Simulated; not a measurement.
# O4Ga2Li2, RPBE: a self-consistent calculation at fixed positions

Program: an electronic-structure code (development build), plane waves with its own PAW datasets. The cell is strained, with displaced atoms. It was generated, and needn't be a real material.

## Input

Lengths are in Å, energies in eV and positions fractional. Keys for the starting density, mixing and convergence are left out.

```yaml
crystal:
  lattice:
    - [4.496399, 2.72258, 0.192131]
    - [-1.383646, 2.523128, -0.026832]
    - [1.680134, 0.960903, 4.843171]
  atoms:
    - { symbol: O, position: [0.229061, 0.504305, 0.742627] }
    - { symbol: O, position: [0.746655, 0.001355, 0.727926] }
    - { symbol: O, position: [0.256027, 0.009551, 0.273252] }
    - { symbol: O, position: [0.75599, 0.495374, 0.270058] }
    - { symbol: Ga, position: [0.993579, 0.51113, 0.518119] }
    - { symbol: Ga, position: [0.488387, 0.002258, 0.491058] }
    - { symbol: Li, position: [0.007897, 0.985133, 0.988463] }
    - { symbol: Li, position: [0.517011, 0.495842, 0.004318] }
kpoints:
  mp_grid: { grid: [4, 6, 4], shift: [0.5, 0.0, 0.5] }
magnetization:
  spin_polarized: false
scf:
  occupations: { method: fermi_dirac }
  lower_state_search: "off"
hamiltonian:
  pseudopotentials: { kind: paw }
  xc: rpbe
basis:
  ecutwfc: 420
```

## Result

- Free energy: -10269.8200 eV per cell, -1283.7275 eV per atom (its zero depends on the PAW datasets)
- Energy extrapolated to zero smearing: -10269.8200 eV per cell
- Valence electrons: 56
- k-points at the start of the run: 48
- Spin: not polarised

Electrons near each atom are the smooth valence density's integral over a sphere (radii in Å: O 0.95, Ga 1.40, Li 1.40). The spheres may overlap, only waves up to 11 Å⁻¹ are summed, and the values aren't ionic charges.

| Atom | Electrons |
|---|---|
| O 1 | 5.76 |
| O 2 | 5.77 |
| O 3 | 5.75 |
| O 4 | 5.74 |
| Ga 5 | 12.84 |
| Ga 6 | 12.67 |
| Li 7 | 3.52 |
| Li 8 | 3.34 |

Long-wave Fourier components of the smooth valence density, as the integral over the cell of the density times exp(-iG·r), in electrons:

| h k l | d, Å | Re | Im |
|---|---|---|---|
| 1 0 0 | 4.805 | 0.64 | -0.17 |
| 0 0 1 | 4.769 | -19.4 | 0.76 |
| 1 0 1 | 4.388 | -0.03 | 2.70 |
| 0 1 0 | 2.874 | 0.02 | 0.30 |
| 1 0 -1 | 2.855 | 0.07 | -2.10 |
| 2 0 1 | 2.612 | -9.35 | -1.79 |
| 1 0 2 | 2.595 | 0.47 | -2.62 |
| 1 1 0 | 2.520 | -13.8 | -0.29 |
| 0 1 -1 | 2.485 | 0.01 | 0.93 |
| 0 1 1 | 2.439 | -0.99 | -1.48 |
| 1 1 1 | 2.431 | 4.03 | 0.08 |
| 1 -1 0 | 2.417 | -13.4 | -2.06 |
| 2 0 0 | 2.402 | 3.99 | 0.69 |
| 0 0 2 | 2.384 | 4.32 | -0.10 |

This state isn't known to be the ground state.
